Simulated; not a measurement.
# TlCl, PBE: a self-consistent calculation at fixed positions

Program: an electronic-structure code (development build), plane waves with its own PAW datasets. The cell is a known structure type with other elements put in, then strained and with its atoms displaced. It was generated, and needn't be a real material.

## Input

Lengths are in Å, energies in eV and positions fractional. Keys for the starting density, mixing and convergence are left out.

```yaml
crystal:
  lattice:
    - [3.598814, 0.060203, 0.030369]
    - [0.060203, 3.719664, 0.048355]
    - [0.030369, 0.048355, 3.627229]
  atoms:
    - { symbol: Tl, position: [0.516962, 0.527196, 0.543603] }
    - { symbol: Cl, position: [0.970551, 0.951188, 0.113595] }
kpoints:
  mp_grid: { grid: [5, 5, 5], shift: [0.5, 0.5, 0.5] }
magnetization:
  spin_polarized: false
scf:
  occupations: { method: fermi_dirac }
  lower_state_search: "off"
hamiltonian:
  pseudopotentials: { kind: paw }
  xc: pbe
basis:
  ecutwfc: 420
```

## Result

- Free energy: -12525.2671 eV per cell, -6262.6336 eV per atom (its zero depends on the PAW datasets)
- Energy extrapolated to zero smearing: -12525.2671 eV per cell
- Valence electrons: 20
- k-points at the start of the run: 63
- Spin: not polarised

Electrons near each atom are the smooth valence density's integral over a sphere (radii in Å: Tl 1.40, Cl 1.28). The spheres may overlap, only waves up to 11 Å⁻¹ are summed, and the values aren't ionic charges.

| Atom | Electrons |
|---|---|
| Tl 1 | 11.21 |
| Cl 2 | 6.23 |

Long-wave Fourier components of the smooth valence density, as its integral over the cell times exp(-iG·r), in electrons:

| h k l | d, Å | Re | Im |
|---|---|---|---|
| 0 1 0 | 3.717 | -3.95 | 2.76 |
| 0 0 1 | 3.626 | -4.56 | -0.64 |
| 1 0 0 | 3.597 | -3.81 | 1.66 |
| 0 1 1 | 2.630 | 7.99 | -3.69 |
| 1 1 0 | 2.628 | 8.22 | -0.24 |
| 1 0 1 | 2.575 | 7.72 | -3.54 |
| 0 1 -1 | 2.563 | 7.10 | 2.95 |
| 1 -1 0 | 2.544 | 8.33 | 0.03 |
| 1 0 -1 | 2.533 | 7.20 | 3.05 |
| 1 1 1 | 2.159 | -2.08 | 1.94 |
| 1 1 -1 | 2.098 | -3.65 | 1.51 |
| 1 -1 -1 | 2.089 | -2.64 | -0.51 |
| 1 -1 1 | 2.076 | -3.01 | -0.29 |
| 0 2 0 | 1.859 | 3.92 | -0.50 |

This state isn't known to be the ground state.
